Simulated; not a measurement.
# W2Au2Te8, a composed functional: a self-consistent calculation at fixed positions

Program: an electronic-structure code (development build), plane waves with its own PAW datasets. The cell is a known structure type with other elements put in, at an estimated volume. It was generated, and needn't be a real material.

## Input

Lengths are in Å, energies in eV and positions fractional. Keys for the starting density, mixing and convergence are left out.

```yaml
crystal:
  lattice:
    - [6.546451, 0.0, 0.0]
    - [1.016355, 8.05664, 0.0]
    - [-0.292671, -0.174507, 6.782627]
  atoms:
    - { symbol: W, position: [0.02117, 0.17347, 0.25421] }
    - { symbol: W, position: [0.97883, 0.82653, 0.74579] }
    - { symbol: Au, position: [0.4953, 0.6601, 0.2453] }
    - { symbol: Au, position: [0.5047, 0.3399, 0.7547] }
    - { symbol: Te, position: [0.249, 0.3519, 0.4239] }
    - { symbol: Te, position: [0.751, 0.6481, 0.5761] }
    - { symbol: Te, position: [0.2162, 0.8811, 0.4276] }
    - { symbol: Te, position: [0.7838, 0.1189, 0.5724] }
    - { symbol: Te, position: [0.7362, 0.3801, 0.097] }
    - { symbol: Te, position: [0.2638, 0.6199, 0.903] }
    - { symbol: Te, position: [0.779, 0.9073, 0.0502] }
    - { symbol: Te, position: [0.221, 0.0927, 0.9498] }
kpoints:
  mp_grid: { grid: [3, 3, 3], shift: [0.5, 0.0, 0.0] }
magnetization:
  spin_polarized: false
scf:
  occupations: { method: cold, width: 0.1032 }
  lower_state_search: "off"
hamiltonian:
  pseudopotentials: { kind: paw }
  xc: { exchange: slater, correlation: pbe }
basis:
  ecutwfc: 420
```

## Result

- Free energy: -99771.4571 eV per cell, -8314.2881 eV per atom (its zero depends on the PAW datasets)
- Energy extrapolated to zero smearing: -99771.4559 eV per cell
- Valence electrons: 194
- k-points at the start of the run: 14
- Spin: not polarised

Electrons near each atom are the smooth valence density's integral over a sphere (radii in Å: W 1.40, Au 1.40, Te 1.40). The spheres may overlap, only waves up to 11 Å⁻¹ are summed, and the values aren't ionic charges.

| Atom | Electrons |
|---|---|
| W 1 | 12.58 |
| W 2 | 12.58 |
| Au 3 | 17.80 |
| Au 4 | 17.80 |
| Te 5 | 14.13 |
| Te 6 | 14.13 |
| Te 7 | 14.07 |
| Te 8 | 14.07 |
| Te 9 | 14.10 |
| Te 10 | 14.10 |
| Te 11 | 14.06 |
| Te 12 | 14.06 |

Long-wave Fourier components of the smooth valence density, as its integral over the cell times exp(-iG·r), in electrons:

| h k l | d, Å | Re | Im |
|---|---|---|---|
| 0 1 0 | 8.054 | -0.08 | 0.00 |
| 0 0 1 | 6.783 | -0.06 | 0.00 |
| 1 0 0 | 6.490 | -1.40 | 0.00 |
| 1 1 0 | 5.391 | 35.3 | 0.00 |
| 0 1 -1 | 5.255 | 1.18 | 0.00 |
| 0 1 1 | 5.123 | 0.72 | 0.00 |
| 1 0 -1 | 4.785 | 0.34 | 0.00 |
| 1 -1 0 | 4.773 | 37.0 | 0.00 |
| 1 0 1 | 4.599 | -7.80 | 0.00 |
| 1 1 -1 | 4.327 | 50.6 | 0.00 |
| 1 1 1 | 4.121 | -38.5 | 0.00 |
| 0 2 0 | 4.027 | -17.4 | 0.00 |
| 1 -1 -1 | 3.929 | -34.2 | 0.00 |
| 1 -1 1 | 3.878 | 29.8 | 0.00 |

This state isn't known to be the ground state.
